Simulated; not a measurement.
# SnTl2As2S6, r2SCAN: a self-consistent calculation at fixed positions

Program: an electronic-structure code (development build), plane waves with its own PAW datasets. The cell matches entry 9012866 of the Crystallography Open Database, at 0.988 times its volume per atom.

## Input

Lengths are in Å, energies in eV and positions fractional. Keys for the starting density, mixing and convergence are left out.

```yaml
crystal:
  lattice:
    - [6.65271981, 0.0, 0.0]
    - [-3.3263599, 5.76142466, 0.0]
    - [0.0, 0.0, 7.13474322]
  atoms:
    - { symbol: Sn, position: [0.0, 0.0, 0.0] }
    - { symbol: Tl, position: [0.33333, 0.66667, 0.3823] }
    - { symbol: Tl, position: [0.66667, 0.33333, 0.6177] }
    - { symbol: As, position: [0.33333, 0.66667, 0.9266] }
    - { symbol: As, position: [0.66667, 0.33333, 0.0734] }
    - { symbol: S, position: [0.2051, 0.3346, 0.7684] }
    - { symbol: S, position: [0.6654, 0.8705, 0.7684] }
    - { symbol: S, position: [0.1295, 0.7949, 0.7684] }
    - { symbol: S, position: [0.7949, 0.6654, 0.2316] }
    - { symbol: S, position: [0.3346, 0.1295, 0.2316] }
    - { symbol: S, position: [0.8705, 0.2051, 0.2316] }
kpoints:
  mp_grid: { grid: [3, 3, 3], shift: [0.0, 0.0, 0.0] }
magnetization:
  spin_polarized: false
scf:
  occupations: { method: fermi_dirac }
  lower_state_search: "off"
hamiltonian:
  pseudopotentials: { kind: paw }
  xc: r2scan
total_charge: 2
basis:
  ecutwfc: 500
```

## Result

- Free energy: -44135.8179 eV per cell, -4012.3471 eV per atom (its zero depends on the PAW datasets)
- Energy extrapolated to zero smearing: -44135.6952 eV per cell
- Valence electrons: 104
- k-points at the start of the run: 8
- Spin: not polarised

Electrons near each atom are the smooth valence density's integral over a sphere (radii in Å: Sn 1.40, Tl 1.40, As 1.40, S 1.32). The spheres may overlap, only waves up to 11 Å⁻¹ are summed, and the values aren't ionic charges.

| Atom | Electrons |
|---|---|
| Sn 1 | 12.17 |
| Tl 2 | 11.05 |
| Tl 3 | 11.05 |
| As 4 | 14.15 |
| As 5 | 14.15 |
| S 6 | 5.23 |
| S 7 | 5.23 |
| S 8 | 5.23 |
| S 9 | 5.23 |
| S 10 | 5.23 |
| S 11 | 5.23 |

Long-wave Fourier components of the smooth valence density, as its integral over the cell times exp(-iG·r), in electrons:

| h k l | d, Å | Re | Im |
|---|---|---|---|
| 0 0 1 | 7.135 | 23.6 | 0.00 |
| 1 -1 0 | 5.761 | -7.72 | 0.00 |
| 0 1 0 | 5.761 | -7.72 | 0.00 |
| 1 0 0 | 5.761 | -7.72 | 0.00 |
| 1 0 1 | 4.482 | 12.0 | 0.00 |
| 1 0 -1 | 4.482 | 2.04 | 0.00 |
| 1 -1 1 | 4.482 | 2.04 | 0.00 |
| 1 -1 -1 | 4.482 | 12.0 | 0.00 |
| 0 1 1 | 4.482 | 2.04 | 0.00 |
| 0 1 -1 | 4.482 | 12.0 | 0.00 |
| 0 0 2 | 3.567 | 4.65 | 0.00 |
| 1 -2 0 | 3.326 | 38.6 | 0.00 |
| 2 -1 0 | 3.326 | 38.6 | 0.00 |
| 1 1 0 | 3.326 | 38.6 | 0.00 |

This state isn't known to be the ground state.
